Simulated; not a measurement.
# Pr3Mg3Pt3, r2SCAN: a self-consistent calculation at fixed positions

Program: an electronic-structure code (development build), plane waves with its own PAW datasets. The cell is a slab in vacuum. It was generated, and needn't be a real material.

## Input

Lengths are in Å, energies in eV and positions fractional. Keys for the starting density, mixing and convergence are left out.

```yaml
crystal:
  lattice:
    - [7.247452, 0.0, 0.0]
    - [-3.73562, -7.688627, 0.0]
    - [0.0, 0.0, 19.79941905]
  atoms:
    - { symbol: Pr, position: [0.048494, 0.782393, 0.5524872] }
    - { symbol: Pr, position: [0.525585, 0.695739, 0.57069448] }
    - { symbol: Pr, position: [0.604242, 0.084497, 0.46854857] }
    - { symbol: Mg, position: [0.026187, 0.381701, 0.51875417] }
    - { symbol: Mg, position: [0.776942, 0.778674, 0.42930553] }
    - { symbol: Mg, position: [0.341287, 0.232852, 0.55098454] }
    - { symbol: Pt, position: [0.997594, 0.083559, 0.47806144] }
    - { symbol: Pt, position: [0.345322, 0.691277, 0.43930113] }
    - { symbol: Pt, position: [0.69897, 0.485875, 0.50217938] }
kpoints:
  mp_grid: { grid: [3, 3, 1], shift: [0.0, 0.5, 0.0] }
magnetization:
  spin_polarized: false
scf:
  occupations: { method: fermi_dirac }
hamiltonian:
  pseudopotentials: { kind: paw }
  xc: r2scan
efield:
  axis: 3
  dipole_correction: true
basis:
  ecutwfc: 500
```

## Result

- Free energy: -64229.9213 eV per cell, -7136.6579 eV per atom (its zero depends on the PAW datasets)
- Energy extrapolated to zero smearing: -64229.3315 eV per cell
- Valence electrons: 123
- k-points at the start of the run: 5
- Spin: not polarised

Electrons near each atom are the smooth valence density's integral over a sphere (radii in Å: Pr 1.40, Mg 1.40, Pt 1.40). The spheres may overlap, only waves up to 11 Å⁻¹ are summed, and the values aren't ionic charges.

| Atom | Electrons |
|---|---|
| Pr 1 | 10.39 |
| Pr 2 | 10.43 |
| Pr 3 | 10.38 |
| Mg 4 | 8.92 |
| Mg 5 | 8.98 |
| Mg 6 | 8.93 |
| Pt 7 | 17.00 |
| Pt 8 | 16.83 |
| Pt 9 | 16.96 |

Long-wave Fourier components of the smooth valence density, as the integral over the cell of the density times exp(-iG·r), in electrons:

| h k l | d, Å | Re | Im |
|---|---|---|---|
| 0 0 1 | 19.799 | -116 | -1.79 |
| 0 0 2 | 9.900 | 97.1 | 3.71 |
| 0 1 0 | 7.689 | -4.35 | 14.9 |
| 0 1 1 | 7.167 | 7.56 | -15.6 |
| 0 1 -1 | 7.167 | 0.80 | -8.02 |
| 0 0 3 | 6.600 | -71.1 | -5.54 |
| 1 -1 0 | 6.592 | 12.5 | 7.52 |
| 1 0 0 | 6.519 | -1.05 | 6.86 |
| 1 -1 1 | 6.255 | -4.60 | -3.43 |
| 1 -1 -1 | 6.255 | -18.6 | -9.15 |
| 1 0 1 | 6.192 | 2.46 | -6.85 |
| 1 0 -1 | 6.192 | -2.77 | -7.48 |
| 0 1 2 | 6.072 | -10.1 | 10.7 |
| 0 1 -2 | 6.072 | 2.56 | -3.50 |

This state isn't known to be the ground state. Spin polarisation was switched off, and a magnetic state may lie much lower.
